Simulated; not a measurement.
# Re4N8, PBE with spin-orbit coupling: a self-consistent calculation at fixed positions

Program: an electronic-structure code (development build), plane waves with its own PAW datasets. The cell is strained, with displaced atoms. It was generated, and needn't be a real material. It carries a charge of -1 e.

## Input

Lengths are in Å, energies in eV and positions fractional. Keys for the starting density, mixing and convergence are left out.

```yaml
crystal:
  lattice:
    - [3.679709, -0.029643, -0.012349]
    - [-0.052387, 6.410848, 0.016939]
    - [-1.854666, 0.026988, 4.665107]
  atoms:
    - { symbol: Re, position: [0.355183, 0.338478, 0.205253] }
    - { symbol: Re, position: [0.659919, 0.84321, 0.311637] }
    - { symbol: Re, position: [0.654385, 0.667357, 0.800181] }
    - { symbol: Re, position: [0.353681, 0.156968, 0.693457] }
    - { symbol: "N", position: [0.201242, 0.037151, 0.040156] }
    - { symbol: "N", position: [0.799576, 0.543227, 0.467212] }
    - { symbol: "N", position: [0.798932, 0.957535, 0.966724] }
    - { symbol: "N", position: [0.199032, 0.460738, 0.54211] }
    - { symbol: "N", position: [0.259881, 0.646073, 0.016948] }
    - { symbol: "N", position: [0.730959, 0.132892, 0.469384] }
    - { symbol: "N", position: [0.728993, 0.357704, 0.978527] }
    - { symbol: "N", position: [0.264161, 0.853136, 0.528564] }
kpoints:
  mp_grid: { grid: [5, 3, 4], shift: [0.0, 0.0, 0.5] }
magnetization:
  noncollinear: true
  spin_orbit: true
scf:
  occupations: { method: gaussian, width: 0.1144 }
hamiltonian:
  pseudopotentials: { kind: paw_fr }
  xc: pbe
total_charge: -1
basis:
  ecutwfc: 420
```

## Result

- Free energy: -46630.2904 eV per cell, -3885.8575 eV per atom (its zero depends on the PAW datasets)
- Energy extrapolated to zero smearing: -46630.2775 eV per cell
- Valence electrons: 101
- k-points at the start of the run: 30
- Spin: spinor wavefunctions, with every site's spin moment under 0.01 μB

Electrons near each atom are the smooth valence density's integral over a sphere (radii in Å: Re 1.40, N 1.02). The spheres may overlap, only waves up to 11 Å⁻¹ are summed, and the values aren't ionic charges.

| Atom | Electrons |
|---|---|
| Re 1 | 14.29 |
| Re 2 | 14.45 |
| Re 3 | 14.45 |
| Re 4 | 14.32 |
| N 5 | 5.20 |
| N 6 | 5.22 |
| N 7 | 5.26 |
| N 8 | 5.18 |
| N 9 | 5.05 |
| N 10 | 5.16 |
| N 11 | 5.06 |
| N 12 | 5.15 |

Long-wave Fourier components of the smooth valence density, as the integral over the cell of the density times exp(-iG·r), in electrons:

| h k l | d, Å | Re | Im |
|---|---|---|---|
| 0 1 0 | 6.410 | 1.24 | 0.81 |
| 0 0 1 | 4.659 | -1.48 | 0.14 |
| 0 1 1 | 3.778 | -3.48 | -0.17 |
| 0 1 -1 | 3.759 | -1.02 | 0.09 |
| 1 0 -1 | 3.430 | 0.28 | 0.08 |
| 1 0 0 | 3.415 | -18.6 | 0.74 |
| 0 2 0 | 3.205 | -6.08 | 0.29 |
| 1 -1 -1 | 3.046 | -4.23 | 0.22 |
| 1 -1 0 | 3.030 | 15.1 | -0.58 |
| 1 1 -1 | 3.003 | -3.63 | 0.25 |
| 1 1 0 | 2.997 | -15.6 | 1.47 |
| 0 2 1 | 2.647 | 20.6 | -0.39 |
| 0 2 -1 | 2.634 | -20.9 | 0.61 |
| 1 0 -2 | 2.381 | 32.6 | 0.32 |

This state isn't known to be the ground state.
